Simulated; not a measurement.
# TlO6Ba2Ca, r2SCANh: a self-consistent calculation at fixed positions

Program: an electronic-structure code (development build), plane waves with its own PAW datasets. The cell is a known structure type with other elements put in, at an estimated volume. It was generated, and needn't be a real material.

## Input

Lengths are in Å, energies in eV and positions fractional. Keys for the starting density, mixing and convergence are left out.

```yaml
crystal:
  lattice:
    - [0.0, 4.348425, 4.348425]
    - [4.348425, 0.0, 4.348425]
    - [4.348425, 4.348425, 0.0]
  atoms:
    - { symbol: Tl, position: [0.5, 0.5, 0.5] }
    - { symbol: O, position: [0.7326, 0.2674, 0.2674] }
    - { symbol: O, position: [0.2674, 0.7326, 0.2674] }
    - { symbol: O, position: [0.2674, 0.7326, 0.7326] }
    - { symbol: O, position: [0.7326, 0.2674, 0.7326] }
    - { symbol: O, position: [0.2674, 0.2674, 0.7326] }
    - { symbol: O, position: [0.7326, 0.7326, 0.2674] }
    - { symbol: Ba, position: [0.25, 0.25, 0.25] }
    - { symbol: Ba, position: [0.75, 0.75, 0.75] }
    - { symbol: Ca, position: [0.0, 0.0, 0.0] }
kpoints:
  mp_grid: { grid: [2, 2, 2], shift: [0, 0, 0] }
magnetization:
  spin_polarized: false
scf:
  occupations: { method: fermi_dirac }
hamiltonian:
  pseudopotentials: { kind: paw }
  xc: r2scanh
basis:
  ecutwfc: 500
```

## Result

The hybrid ran on the mesh above. Its free energy and density were then corrected to a 4×4×4 mesh, by adding the change that an r2SCAN run showed between the two meshes.

- Free energy: -28619.7519 eV per cell, -2861.9752 eV per atom (its zero depends on the PAW datasets)
- Valence electrons: 79
- k-points at the start of the run: 3
- Spin: not polarised

Electrons near each atom are the smooth valence density's integral over a sphere (radii in Å: Tl 1.40, O 0.95, Ba 1.40, Ca 1.40). The spheres may overlap, only waves up to 11 Å⁻¹ are summed, and the values aren't ionic charges.

| Atom | Electrons |
|---|---|
| Tl 1 | 12.05 |
| O 2 | 5.62 |
| O 3 | 5.62 |
| O 4 | 5.62 |
| O 5 | 5.62 |
| O 6 | 5.62 |
| O 7 | 5.62 |
| Ba 8 | 7.28 |
| Ba 9 | 7.28 |
| Ca 10 | 8.58 |

Long-wave Fourier components of the smooth valence density, as its integral over the cell times exp(-iG·r), in electrons:

| h k l | d, Å | Re | Im |
|---|---|---|---|
| 0 0 1 | 5.021 | -5.79 | 0.00 |
| 0 1 0 | 5.021 | -5.79 | 0.00 |
| 1 0 0 | 5.021 | -5.79 | 0.00 |
| 1 1 1 | 5.021 | -5.79 | 0.00 |
| 0 1 1 | 4.348 | 15.9 | 0.00 |
| 1 0 1 | 4.348 | 15.9 | 0.00 |
| 1 1 0 | 4.348 | 15.9 | 0.00 |
| 0 1 -1 | 3.075 | 10.9 | 0.00 |
| 1 0 -1 | 3.075 | 10.9 | 0.00 |
| 1 1 2 | 3.075 | 10.9 | 0.00 |
| 1 2 1 | 3.075 | 10.9 | 0.00 |
| 1 -1 0 | 3.075 | 10.9 | 0.00 |
| 2 1 1 | 3.075 | 10.9 | 0.00 |
| 0 1 2 | 2.622 | 0.05 | 0.00 |

This state isn't known to be the ground state.
